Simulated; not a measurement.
# MnGeIr, a composed functional: a self-consistent calculation at fixed positions

Program: an electronic-structure code (development build), plane waves with its own PAW datasets. The cell is a known structure type with other elements put in, at an estimated volume. It was generated, and needn't be a real material.

## Input

Lengths are in Å, energies in eV and positions fractional. Keys for the starting density, mixing and convergence are left out.

```yaml
crystal:
  lattice:
    - [0.0, 2.934106, 2.934106]
    - [2.934106, 0.0, 2.934106]
    - [2.934106, 2.934106, 0.0]
  atoms:
    - { symbol: Mn, position: [0.0, 0.0, 0.0] }
    - { symbol: Ge, position: [0.25, 0.25, 0.25] }
    - { symbol: Ir, position: [0.5, 0.5, 0.5] }
kpoints:
  mp_grid: { grid: [3, 3, 3], shift: [0, 0, 0] }
magnetization:
  spin_polarized: false
scf:
  occupations: { method: methfessel_paxton, width: 0.0164 }
hamiltonian:
  pseudopotentials: { kind: paw }
  xc:
    exchange: pbe
    correlation: pbe
    exx: [{ coeff: 0.353, omega: 0.411 }, { coeff: 0.102 }]
basis:
  ecutwfc: 420
```

## Result

The hybrid ran on the mesh above. Its free energy and density were then corrected to a 5×5×5 mesh, by adding the change that a PBE run showed between the two meshes.

- Free energy: -20126.8917 eV per cell, -6708.9639 eV per atom (its zero depends on the PAW datasets)
- Valence electrons: 46
- k-points at the start of the run: 4
- Spin: not polarised

Electrons near each atom are the smooth valence density's integral over a sphere (radii in Å: Mn 1.40, Ge 1.40, Ir 1.40). The spheres may overlap, only waves up to 11 Å⁻¹ are summed, and the values aren't ionic charges.

| Atom | Electrons |
|---|---|
| Mn 1 | 14.47 |
| Ge 2 | 13.40 |
| Ir 3 | 16.12 |

Long-wave Fourier components of the smooth valence density, as the integral over the cell of the density times exp(-iG·r), in electrons:

| h k l | d, Å | Re | Im |
|---|---|---|---|
| 0 0 1 | 3.388 | 0.03 | -10.3 |
| 0 1 0 | 3.388 | 0.03 | -10.3 |
| 1 0 0 | 3.388 | 0.03 | -10.3 |
| 1 1 1 | 3.388 | 0.03 | 10.3 |
| 0 1 1 | 2.934 | 10.4 | 0.00 |
| 1 0 1 | 2.934 | 10.4 | 0.00 |
| 1 1 0 | 2.934 | 10.4 | 0.00 |
| 0 1 -1 | 2.075 | 21.4 | 0.00 |
| 1 0 -1 | 2.075 | 21.4 | 0.00 |
| 1 1 2 | 2.075 | 21.4 | 0.00 |
| 1 2 1 | 2.075 | 21.4 | 0.00 |
| 1 -1 0 | 2.075 | 21.4 | 0.00 |
| 2 1 1 | 2.075 | 21.4 | 0.00 |
| 0 1 2 | 1.769 | 2.16 | 6.49 |

This state isn't known to be the ground state. Spin polarisation was switched off, and a magnetic state may lie much lower.
